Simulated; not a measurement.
# O3ZrCaN2Ti2I2, r2SCAN: a self-consistent calculation at fixed positions

Program: an electronic-structure code (development build), plane waves with its own PAW datasets. The cell is a stack of two films. It was generated, and needn't be a real material.

## Input

Lengths are in Å, energies in eV and positions fractional. Keys for the starting density, mixing and convergence are left out.

```yaml
crystal:
  lattice:
    - [3.896498, -0.014795, -0.013035]
    - [-0.014004, 3.712133, 0.025915]
    - [-0.043243, 0.09083, 12.926875]
  atoms:
    - { symbol: O, position: [0.912088, 0.853286, 0.246075] }
    - { symbol: O, position: [0.914027, 0.36789, 0.082271] }
    - { symbol: O, position: [0.420414, 0.364994, 0.244182] }
    - { symbol: Zr, position: [0.913039, 0.353976, 0.244567] }
    - { symbol: Ca, position: [0.426568, 0.861185, 0.081787] }
    - { symbol: "N", position: [0.437706, 0.743224, 0.43944] }
    - { symbol: "N", position: [0.948395, 0.245153, 0.479577] }
    - { symbol: Ti, position: [0.43609, 0.236703, 0.510556], spin: 1.0 }
    - { symbol: Ti, position: [0.938252, 0.741547, 0.409838], spin: 1.0 }
    - { symbol: I, position: [0.42246, 0.741294, 0.657903] }
    - { symbol: I, position: [0.945367, 0.252541, 0.891938] }
kpoints:
  mp_grid: { grid: [5, 5, 2], shift: [0.5, 0.0, 0.5] }
magnetization:
  spin_polarized: true
scf:
  occupations: { method: fermi_dirac }
hamiltonian:
  pseudopotentials: { kind: paw }
  xc: r2scan
basis:
  ecutwfc: 500
```

## Result

- Free energy: -28568.0802 eV per cell, -2597.0982 eV per atom (its zero depends on the PAW datasets)
- Energy extrapolated to zero smearing: -28568.0496 eV per cell
- Valence electrons: 108
- k-points at the start of the run: 25
- Spin: collinear
- Total spin moment of the cell: about -0.1 μB

Electrons near each atom are the smooth valence density's integral over a sphere (radii in Å: O 0.95, Zr 1.40, Ca 1.40, N 1.02, Ti 1.40, I 1.40). The spheres may overlap, only waves up to 11 Å⁻¹ are summed, and the values aren't ionic charges. The spin moments are the program's own, from other spheres that don't overlap.

| Atom | Electrons | Spin moment, μB |
|---|---|---|
| O 1 | 6.02 | -0.01 |
| O 2 | 5.63 | -0.13 |
| O 3 | 5.87 | 0.00 |
| Zr 4 | 11.47 | 0.02 |
| Ca 5 | 8.28 | 0.00 |
| N 6 | 5.03 | -0.03 |
| N 7 | 5.02 | -0.02 |
| Ti 8 | 11.55 | 0.02 |
| Ti 9 | 11.62 | 0.27 |
| I 10 | 15.20 | -0.01 |
| I 11 | 15.03 | -0.21 |

Long-wave Fourier components of the smooth valence density, as its integral over the cell times exp(-iG·r), in electrons:

| h k l | d, Å | Re | Im |
|---|---|---|---|
| 0 0 1 | 12.926 | -12.7 | -14.6 |
| 0 0 2 | 6.463 | 5.72 | 0.00 |
| 0 0 3 | 4.309 | -8.08 | 7.43 |
| 1 0 0 | 3.896 | 5.54 | 1.82 |
| 1 0 -1 | 3.737 | 6.69 | 17.6 |
| 1 0 1 | 3.724 | 21.6 | -4.03 |
| 0 1 0 | 3.712 | -4.61 | -4.29 |
| 0 1 1 | 3.581 | -0.99 | -9.19 |
| 0 1 -1 | 3.554 | 1.73 | -17.0 |
| 1 0 -2 | 3.347 | 7.55 | -28.4 |
| 1 0 2 | 3.327 | -13.8 | 23.2 |
| 0 1 2 | 3.238 | 16.5 | -6.69 |
| 0 0 4 | 3.231 | -0.53 | 14.5 |
| 0 1 -2 | 3.200 | -5.95 | -6.08 |

This state isn't known to be the ground state.
